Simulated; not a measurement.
# CuB4O6, r2SCAN: a self-consistent calculation at fixed positions

Program: an electronic-structure code (development build), plane waves with its own PAW datasets. The cell is a known structure type with other elements put in, at an estimated volume, with no exact symmetry. It was generated, and needn't be a real material.

## Input

Lengths are in Å, energies in eV and positions fractional. Keys for the starting density, mixing and convergence are left out.

```yaml
crystal:
  lattice:
    - [2.42495987, 4.20014934, 0.0]
    - [-2.42495987, 4.20014934, 0.0]
    - [0.8075281, 1.40045771, 11.08651667]
  atoms:
    - { symbol: Cu, position: [0.0, 0.0, 0.0] }
    - { symbol: B, position: [0.928, 0.333, 0.216] }
    - { symbol: O, position: [0.692, 0.333, 0.924] }
    - { symbol: O, position: [0.913, 0.0, 0.26] }
    - { symbol: O, position: [0.971, 0.333, 0.086] }
    - { symbol: O, position: [0.165, 0.0, 0.564] }
    - { symbol: O, position: [0.843, 0.333, 0.47] }
    - { symbol: O, position: [0.625, 0.0, 0.75] }
    - { symbol: B, position: [0.711, 0.335, 0.793] }
    - { symbol: B, position: [0.1, 0.0, 0.7] }
    - { symbol: B, position: [0.889, 0.333, 0.334] }
kpoints:
  mp_grid: { grid: [4, 4, 2], shift: [0.0, 0.5, 0.5] }
magnetization:
  spin_polarized: false
scf:
  occupations: { method: fermi_dirac }
  lower_state_search: "off"
hamiltonian:
  pseudopotentials: { kind: paw }
  xc: r2scan
basis:
  ecutwfc: 500
```

## Result

- Free energy: -10648.5434 eV per cell, -968.0494 eV per atom (its zero depends on the PAW datasets)
- Energy extrapolated to zero smearing: -10648.3964 eV per cell
- Valence electrons: 67
- k-points at the start of the run: 16
- Spin: not polarised

Electrons near each atom are the smooth valence density's integral over a sphere (radii in Å: Cu 1.40, B 1.15, O 0.95). The spheres may overlap, only waves up to 11 Å⁻¹ are summed, and the values aren't ionic charges.

| Atom | Electrons |
|---|---|
| Cu 1 | 18.55 |
| B 2 | 3.94 |
| O 3 | 5.71 |
| O 4 | 5.46 |
| O 5 | 5.71 |
| O 6 | 5.43 |
| O 7 | 5.46 |
| O 8 | 5.28 |
| B 9 | 2.84 |
| B 10 | 2.62 |
| B 11 | 3.53 |

Long-wave Fourier components of the smooth valence density, as its integral over the cell times exp(-iG·r), in electrons:

| h k l | d, Å | Re | Im |
|---|---|---|---|
| 0 0 1 | 11.086 | 16.2 | 1.03 |
| 0 0 2 | 5.543 | 14.3 | -0.79 |
| 0 1 0 | 4.200 | 22.9 | -18.3 |
| 1 0 0 | 4.167 | 29.6 | 14.8 |
| 1 1 0 | 4.167 | 28.2 | -13.4 |
| 1 1 1 | 4.072 | 9.93 | 2.33 |
| 1 0 1 | 4.072 | 13.4 | -7.64 |
| 0 1 1 | 3.928 | 6.18 | 1.39 |
| 0 1 -1 | 3.928 | 10.9 | -8.60 |
| 1 0 -1 | 3.749 | 11.5 | 17.3 |
| 1 1 -1 | 3.749 | 17.6 | 5.37 |
| 0 0 3 | 3.696 | 11.8 | 1.45 |
| 1 1 2 | 3.551 | 13.4 | -6.91 |
| 1 0 2 | 3.551 | 7.81 | -9.94 |

This state isn't known to be the ground state.
